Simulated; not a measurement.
# Ru3Tm, a composed functional: a self-consistent calculation at fixed positions

Program: an electronic-structure code (development build), plane waves with its own PAW datasets. The cell is a known structure type with other elements put in, at an estimated volume. It was generated, and needn't be a real material.

## Input

Lengths are in Å, energies in eV and positions fractional. Keys for the starting density, mixing and convergence are left out.

```yaml
crystal:
  lattice:
    - [3.96911868, 0.0, 0.0]
    - [0.0, 3.96911868, 0.0]
    - [0.0, 0.0, 3.96911868]
  atoms:
    - { symbol: Ru, position: [0.0, 0.5, 0.5] }
    - { symbol: Ru, position: [0.5, 0.0, 0.5] }
    - { symbol: Ru, position: [0.5, 0.5, 0.0] }
    - { symbol: Tm, position: [0.0, 0.0, 0.0] }
kpoints:
  mp_grid: { grid: [5, 5, 5], shift: [0.5, 0.5, 0.5] }
magnetization:
  spin_polarized: false
scf:
  occupations: { method: fermi_dirac }
  lower_state_search: "off"
hamiltonian:
  pseudopotentials: { kind: paw }
  xc: { exchange: { slater: 0.25, rpbe: 0.75 }, correlation: vwn5 }
basis:
  ecutwfc: 420
```

## Result

- Free energy: -30596.6308 eV per cell, -7649.1577 eV per atom (its zero depends on the PAW datasets)
- Energy extrapolated to zero smearing: -30596.4524 eV per cell
- Valence electrons: 71
- k-points at the start of the run: 10
- Spin: not polarised

Electrons near each atom are the smooth valence density's integral over a sphere (radii in Å: Ru 1.40, Tm 1.40). The spheres may overlap, only waves up to 11 Å⁻¹ are summed, and the values aren't ionic charges.

| Atom | Electrons |
|---|---|
| Ru 1 | 15.25 |
| Ru 2 | 15.25 |
| Ru 3 | 15.25 |
| Tm 4 | 21.34 |

Long-wave Fourier components of the smooth valence density, as its integral over the cell times exp(-iG·r), in electrons:

| h k l | d, Å | Re | Im |
|---|---|---|---|
| 0 0 1 | 3.969 | 6.29 | 0.00 |
| 0 1 0 | 3.969 | 6.29 | 0.00 |
| 1 0 0 | 3.969 | 6.29 | 0.00 |
| 0 1 1 | 2.807 | 6.05 | 0.00 |
| 0 1 -1 | 2.807 | 6.05 | 0.00 |
| 1 0 1 | 2.807 | 6.05 | 0.00 |
| 1 0 -1 | 2.807 | 6.05 | 0.00 |
| 1 1 0 | 2.807 | 6.05 | 0.00 |
| 1 -1 0 | 2.807 | 6.05 | 0.00 |
| 1 1 1 | 2.292 | 34.4 | 0.00 |
| 1 1 -1 | 2.292 | 34.4 | 0.00 |
| 1 -1 1 | 2.292 | 34.4 | 0.00 |
| 1 -1 -1 | 2.292 | 34.4 | 0.00 |
| 0 0 2 | 1.985 | 28.5 | 0.00 |

This state isn't known to be the ground state.
